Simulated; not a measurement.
# Al2PtLiMg3Ag3, r2SCAN: a self-consistent calculation at fixed positions

Program: an electronic-structure code (development build), plane waves with its own PAW datasets. The cell is a stack of two films. It was generated, and needn't be a real material.

## Input

Lengths are in Å, energies in eV and positions fractional. Keys for the starting density, mixing and convergence are left out.

```yaml
crystal:
  lattice:
    - [3.655057, 0.022859, 0.100063]
    - [1.015796, -3.587098, 0.065849]
    - [0.338342, -0.137087, 13.215286]
  atoms:
    - { symbol: Al, position: [0.538764, 0.249266, 0.210475] }
    - { symbol: Al, position: [0.878653, 0.579608, 0.046522] }
    - { symbol: Pt, position: [0.870637, 0.58384, 0.289873] }
    - { symbol: Li, position: [0.187403, 0.932335, 0.121412] }
    - { symbol: Mg, position: [0.830602, 0.076891, 0.525364] }
    - { symbol: Mg, position: [0.806884, 0.071688, 0.733767] }
    - { symbol: Mg, position: [0.798512, 0.094536, 0.939747] }
    - { symbol: Ag, position: [0.344972, 0.579387, 0.424875] }
    - { symbol: Ag, position: [0.346996, 0.569608, 0.634095] }
    - { symbol: Ag, position: [0.342204, 0.585233, 0.835] }
kpoints:
  mp_grid: { grid: [5, 5, 2], shift: [0.0, 0.5, 0.0] }
magnetization:
  spin_polarized: false
scf:
  occupations: { method: gaussian, width: 0.026 }
  lower_state_search: "off"
hamiltonian:
  pseudopotentials: { kind: paw }
  xc: r2scan
basis:
  ecutwfc: 500
```

## Result

- Free energy: -42411.2550 eV per cell, -4241.1255 eV per atom (its zero depends on the PAW datasets)
- Energy extrapolated to zero smearing: -42411.2544 eV per cell
- Valence electrons: 114
- k-points at the start of the run: 26
- Spin: not polarised

Electrons near each atom are the smooth valence density's integral over a sphere (radii in Å: Al 1.40, Pt 1.40, Li 1.40, Mg 1.40, Ag 1.40). The spheres may overlap, only waves up to 11 Å⁻¹ are summed, and the values aren't ionic charges.

| Atom | Electrons |
|---|---|
| Al 1 | 2.35 |
| Al 2 | 2.16 |
| Pt 3 | 17.17 |
| Li 4 | 3.21 |
| Mg 5 | 9.05 |
| Mg 6 | 9.19 |
| Mg 7 | 9.32 |
| Ag 8 | 18.30 |
| Ag 9 | 18.27 |
| Ag 10 | 18.24 |

Long-wave Fourier components of the smooth valence density, as its integral over the cell times exp(-iG·r), in electrons:

| h k l | d, Å | Re | Im |
|---|---|---|---|
| 0 0 1 | 13.199 | -19.9 | 13.8 |
| 0 0 2 | 6.599 | -7.97 | 16.4 |
| 0 0 3 | 4.400 | 1.57 | 6.08 |
| 0 1 0 | 3.593 | -27.3 | 15.6 |
| 1 0 0 | 3.520 | -5.81 | -5.80 |
| 0 1 1 | 3.486 | 18.8 | -1.87 |
| 0 1 -1 | 3.448 | 11.2 | -12.3 |
| 1 0 1 | 3.441 | 15.7 | -4.60 |
| 1 0 -1 | 3.364 | -4.59 | 21.1 |
| 0 0 4 | 3.300 | -6.23 | 0.10 |
| 0 1 2 | 3.184 | 6.01 | -20.3 |
| 1 0 2 | 3.166 | -2.66 | -4.51 |
| 0 1 -2 | 3.128 | 18.7 | 5.34 |
| 1 0 -2 | 3.049 | -4.27 | -0.64 |

This state isn't known to be the ground state.
